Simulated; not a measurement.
# AuY, a composed functional: a self-consistent calculation at fixed positions

Program: an electronic-structure code (development build), plane waves with its own PAW datasets. The cell matches entry 1510318 of the Crystallography Open Database, at 1.037 times its volume per atom.

## Input

Lengths are in Å, energies in eV and positions fractional. Keys for the starting density, mixing and convergence are left out.

```yaml
crystal:
  lattice:
    - [3.601864, 0.0, 0.0]
    - [0.0, 3.601864, 0.0]
    - [0.0, 0.0, 3.601864]
  atoms:
    - { symbol: Au, position: [0.0, 0.0, 0.0] }
    - { symbol: "Y", position: [0.5, 0.5, 0.5] }
kpoints:
  mp_grid: { grid: [3, 3, 3], shift: [0, 0, 0] }
magnetization:
  spin_polarized: false
scf:
  occupations: { method: fermi_dirac }
hamiltonian:
  pseudopotentials: { kind: paw }
  xc:
    exchange: pbe
    correlation: pbe
    exx: { coeff: 0.238, omega: 0.21 }
basis:
  ecutwfc: 420
```

## Result

The hybrid ran on the mesh above. Its free energy and density were then corrected to a 5×5×5 mesh, by adding the change that a PBE run showed between the two meshes.

- Free energy: -17004.7845 eV per cell, -8502.3923 eV per atom (its zero depends on the PAW datasets)
- Valence electrons: 30
- k-points at the start of the run: 4
- Spin: not polarised

Electrons near each atom are the smooth valence density's integral over a sphere (radii in Å: Au 1.40, Y 1.40). The spheres may overlap, only waves up to 11 Å⁻¹ are summed, and the values aren't ionic charges.

| Atom | Electrons |
|---|---|
| Au 1 | 17.90 |
| Y 2 | 8.78 |

Long-wave Fourier components of the smooth valence density, as its integral over the cell times exp(-iG·r), in electrons:

| h k l | d, Å | Re | Im |
|---|---|---|---|
| 0 0 1 | 3.602 | 7.28 | 0.00 |
| 0 1 0 | 3.602 | 7.28 | 0.00 |
| 1 0 0 | 3.602 | 7.28 | 0.00 |
| 0 1 1 | 2.547 | 14.1 | 0.00 |
| 0 1 -1 | 2.547 | 14.1 | 0.00 |
| 1 0 1 | 2.547 | 14.1 | 0.00 |
| 1 0 -1 | 2.547 | 14.1 | 0.00 |
| 1 1 0 | 2.547 | 14.1 | 0.00 |
| 1 -1 0 | 2.547 | 14.1 | 0.00 |
| 1 1 1 | 2.079 | 4.27 | 0.00 |
| 1 1 -1 | 2.079 | 4.27 | 0.00 |
| 1 -1 1 | 2.079 | 4.27 | 0.00 |
| 1 -1 -1 | 2.079 | 4.27 | 0.00 |
| 0 0 2 | 1.801 | 7.99 | 0.00 |

This state isn't known to be the ground state.
